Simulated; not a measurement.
# YGe2Rh2, r2SCAN: a self-consistent calculation at fixed positions

Program: an electronic-structure code (development build), plane waves with its own PAW datasets. The cell is strained, with displaced atoms. It was generated, and needn't be a real material.

## Input

Lengths are in Å, energies in eV and positions fractional. Keys for the starting density, mixing and convergence are left out.

```yaml
crystal:
  lattice:
    - [-0.024779, 4.131686, 0.021685]
    - [4.130575, -0.024779, -0.004662]
    - [2.058697, 2.026481, -5.158501]
  atoms:
    - { symbol: "Y", position: [0.977087, 0.004441, 0.025605] }
    - { symbol: Ge, position: [0.433951, 0.397371, 0.225438] }
    - { symbol: Ge, position: [0.620814, 0.593425, 0.758126] }
    - { symbol: Rh, position: [0.752695, 0.210039, 0.536771] }
    - { symbol: Rh, position: [0.213646, 0.778202, 0.489435] }
kpoints:
  mp_grid: { grid: [5, 5, 4], shift: [0.0, 0.0, 0.0] }
magnetization:
  spin_polarized: false
scf:
  occupations: { method: tetrahedron }
  lower_state_search: "off"
hamiltonian:
  pseudopotentials: { kind: paw }
  xc: r2scan
basis:
  ecutwfc: 500
```

## Result

- Free energy: -25300.0757 eV per cell, -5060.0151 eV per atom (its zero depends on the PAW datasets)
- Valence electrons: 73
- k-points at the start of the run: 51
- Spin: not polarised

Electrons near each atom are the smooth valence density's integral over a sphere (radii in Å: Y 1.40, Ge 1.40, Rh 1.40). The spheres may overlap, only waves up to 11 Å⁻¹ are summed, and the values aren't ionic charges.

| Atom | Electrons |
|---|---|
| Y 1 | 8.81 |
| Ge 2 | 13.34 |
| Ge 3 | 13.56 |
| Rh 4 | 16.49 |
| Rh 5 | 16.45 |

Long-wave Fourier components of the smooth valence density, as its integral over the cell times exp(-iG·r), in electrons:

| h k l | d, Å | Re | Im |
|---|---|---|---|
| 0 0 1 | 5.167 | -17.9 | 1.17 |
| 1 0 0 | 3.850 | -8.29 | 4.42 |
| 0 1 1 | 3.838 | -9.49 | -2.33 |
| 0 1 0 | 3.833 | -5.78 | -0.52 |
| 1 0 1 | 3.822 | -14.0 | 1.41 |
| 1 -1 0 | 2.939 | 3.83 | -4.35 |
| 1 1 1 | 2.904 | 2.40 | -3.19 |
| 1 0 -1 | 2.659 | 12.9 | -0.39 |
| 0 1 2 | 2.648 | 14.7 | 0.29 |
| 0 1 -1 | 2.643 | 6.40 | -0.43 |
| 1 0 2 | 2.632 | 24.6 | -2.09 |
| 0 0 2 | 2.583 | 4.25 | -6.09 |
| 1 -1 -1 | 2.564 | 24.2 | 3.56 |
| 1 -1 1 | 2.545 | 21.6 | -0.35 |

This state isn't known to be the ground state.
